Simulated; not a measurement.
# S6Sr6B2, a composed functional: a self-consistent calculation at fixed positions

Program: an electronic-structure code (development build), plane waves with its own PAW datasets. The cell is a slab in vacuum. It was generated, and needn't be a real material.

## Input

Lengths are in Å, energies in eV and positions fractional. Keys for the starting density, mixing and convergence are left out.

```yaml
crystal:
  lattice:
    - [10.972161, 0.0, 0.0]
    - [0.493711, 6.945887, 0.0]
    - [0.0, 0.0, 13.940682]
  atoms:
    - { symbol: S, position: [0.133273, 0.384983, 0.143144] }
    - { symbol: S, position: [0.593833, 0.460665, 0.189639] }
    - { symbol: Sr, position: [0.386843, 0.244134, 0.275606] }
    - { symbol: Sr, position: [0.867783, 0.552618, 0.27583] }
    - { symbol: Sr, position: [0.412266, 0.637564, 0.065862] }
    - { symbol: Sr, position: [0.913058, 0.289106, 0.069169] }
    - { symbol: B, position: [0.208891, 0.22653, 0.050567] }
    - { symbol: B, position: [0.558893, 0.595964, 0.294649] }
    - { symbol: S, position: [0.885826, 0.029346, 0.297252] }
    - { symbol: S, position: [0.373706, 0.701564, 0.284027] }
    - { symbol: S, position: [0.857635, 0.812377, 0.053684] }
    - { symbol: S, position: [0.393264, 0.096532, 0.072903] }
    - { symbol: Sr, position: [0.107703, 0.878367, 0.197887] }
    - { symbol: Sr, position: [0.640444, 0.954484, 0.142778] }
kpoints:
  mp_grid: { grid: [2, 3, 1], shift: [0.5, 0.5, 0.0] }
magnetization:
  spin_polarized: false
scf:
  occupations: { method: fermi_dirac }
  lower_state_search: "off"
hamiltonian:
  pseudopotentials: { kind: paw }
  xc: { exchange: b88, correlation: pbe }
basis:
  ecutwfc: 420
```

## Result

- Free energy: -27098.0419 eV per cell, -1935.5744 eV per atom (its zero depends on the PAW datasets)
- Energy extrapolated to zero smearing: -27097.8896 eV per cell
- Valence electrons: 102
- k-points at the start of the run: 3
- Spin: not polarised

Electrons near each atom are the smooth valence density's integral over a sphere (radii in Å: S 1.32, Sr 1.40, B 1.15). The spheres may overlap, only waves up to 11 Å⁻¹ are summed, and the values aren't ionic charges.

| Atom | Electrons |
|---|---|
| S 1 | 5.46 |
| S 2 | 5.56 |
| Sr 3 | 7.97 |
| Sr 4 | 7.93 |
| Sr 5 | 8.00 |
| Sr 6 | 7.99 |
| B 7 | 2.54 |
| B 8 | 2.73 |
| S 9 | 5.15 |
| S 10 | 5.25 |
| S 11 | 5.18 |
| S 12 | 5.26 |
| Sr 13 | 7.97 |
| Sr 14 | 8.02 |

Long-wave Fourier components of the smooth valence density, as its integral over the cell times exp(-iG·r), in electrons:

| h k l | d, Å | Re | Im |
|---|---|---|---|
| 0 0 1 | 13.941 | 38.7 | -72.3 |
| 1 0 0 | 10.944 | -2.72 | 0.10 |
| 1 0 1 | 8.609 | 0.37 | 1.29 |
| 1 0 -1 | 8.609 | -0.46 | -4.05 |
| 0 0 2 | 6.970 | -20.0 | -31.5 |
| 0 1 0 | 6.946 | -1.31 | 1.22 |
| 0 1 1 | 6.217 | 4.69 | 0.40 |
| 0 1 -1 | 6.217 | 0.65 | -3.90 |
| 1 1 0 | 6.062 | -0.76 | -2.46 |
| 1 0 2 | 5.879 | 0.28 | 0.14 |
| 1 0 -2 | 5.879 | 2.94 | -1.02 |
| 1 -1 0 | 5.685 | 8.34 | 3.89 |
| 1 1 1 | 5.559 | -4.26 | -4.25 |
| 1 1 -1 | 5.559 | -4.27 | -1.56 |

This state isn't known to be the ground state.
